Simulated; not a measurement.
# MnBi2Te4, LDA: a self-consistent calculation at fixed positions

Program: an electronic-structure code (development build), plane waves with its own PAW datasets. The cell matches entry 7210230 of the Crystallography Open Database, at 1.047 times its volume per atom.

## Input

Lengths are in Å, energies in eV and positions fractional. Keys for the starting density, mixing and convergence are left out.

```yaml
crystal:
  lattice:
    - [2.200149, 3.810766, 0.0]
    - [-2.200149, 3.810766, 0.0]
    - [0.0, -2.54051, 13.846333]
  atoms:
    - { symbol: Mn, position: [0.0, 0.0, 0.0] }
    - { symbol: Bi, position: [0.4249, 0.4249, 0.2747] }
    - { symbol: Bi, position: [0.5751, 0.5751, 0.7253] }
    - { symbol: Te, position: [0.1333, 0.1333, 0.3999] }
    - { symbol: Te, position: [0.8667, 0.8667, 0.6001] }
    - { symbol: Te, position: [0.2944, 0.2944, 0.8832] }
    - { symbol: Te, position: [0.7056, 0.7056, 0.1168] }
kpoints:
  mp_grid: { grid: [5, 5, 2], shift: [0.0, 0.0, 0.0] }
magnetization:
  spin_polarized: false
scf:
  occupations: { method: cold, width: 0.204 }
  lower_state_search: "off"
hamiltonian:
  pseudopotentials: { kind: paw }
  xc: lda
basis:
  ecutwfc: 420
```

## Result

- Free energy: -55319.3543 eV per cell, -7902.7649 eV per atom (its zero depends on the PAW datasets)
- Energy extrapolated to zero smearing: -55319.3274 eV per cell
- Valence electrons: 109
- k-points at the start of the run: 18
- Spin: not polarised

Electrons near each atom are the smooth valence density's integral over a sphere (radii in Å: Mn 1.40, Bi 1.40, Te 1.40). The spheres may overlap, only waves up to 11 Å⁻¹ are summed, and the values aren't ionic charges.

| Atom | Electrons |
|---|---|
| Mn 1 | 13.92 |
| Bi 2 | 12.68 |
| Bi 3 | 12.68 |
| Te 4 | 14.03 |
| Te 5 | 14.03 |
| Te 6 | 14.01 |
| Te 7 | 14.01 |

Long-wave Fourier components of the smooth valence density, as its integral over the cell times exp(-iG·r), in electrons:

| h k l | d, Å | Re | Im |
|---|---|---|---|
| 0 0 1 | 13.846 | 8.21 | 0.00 |
| 0 0 2 | 6.923 | 0.90 | 0.00 |
| 0 0 3 | 4.615 | 15.5 | 0.00 |
| 0 1 0 | 3.795 | 3.28 | 0.00 |
| 1 1 -1 | 3.795 | 3.28 | 0.00 |
| 1 0 0 | 3.795 | 3.28 | 0.00 |
| 0 1 -1 | 3.748 | 1.79 | 0.00 |
| 1 1 0 | 3.748 | 1.79 | 0.00 |
| 1 0 -1 | 3.748 | 1.79 | 0.00 |
| 0 1 1 | 3.578 | -5.96 | 0.00 |
| 1 1 -2 | 3.578 | -5.96 | 0.00 |
| 1 0 1 | 3.578 | -5.96 | 0.00 |
| 0 1 -2 | 3.464 | -7.27 | 0.00 |
| 1 1 1 | 3.464 | -7.27 | 0.00 |

This state isn't known to be the ground state.
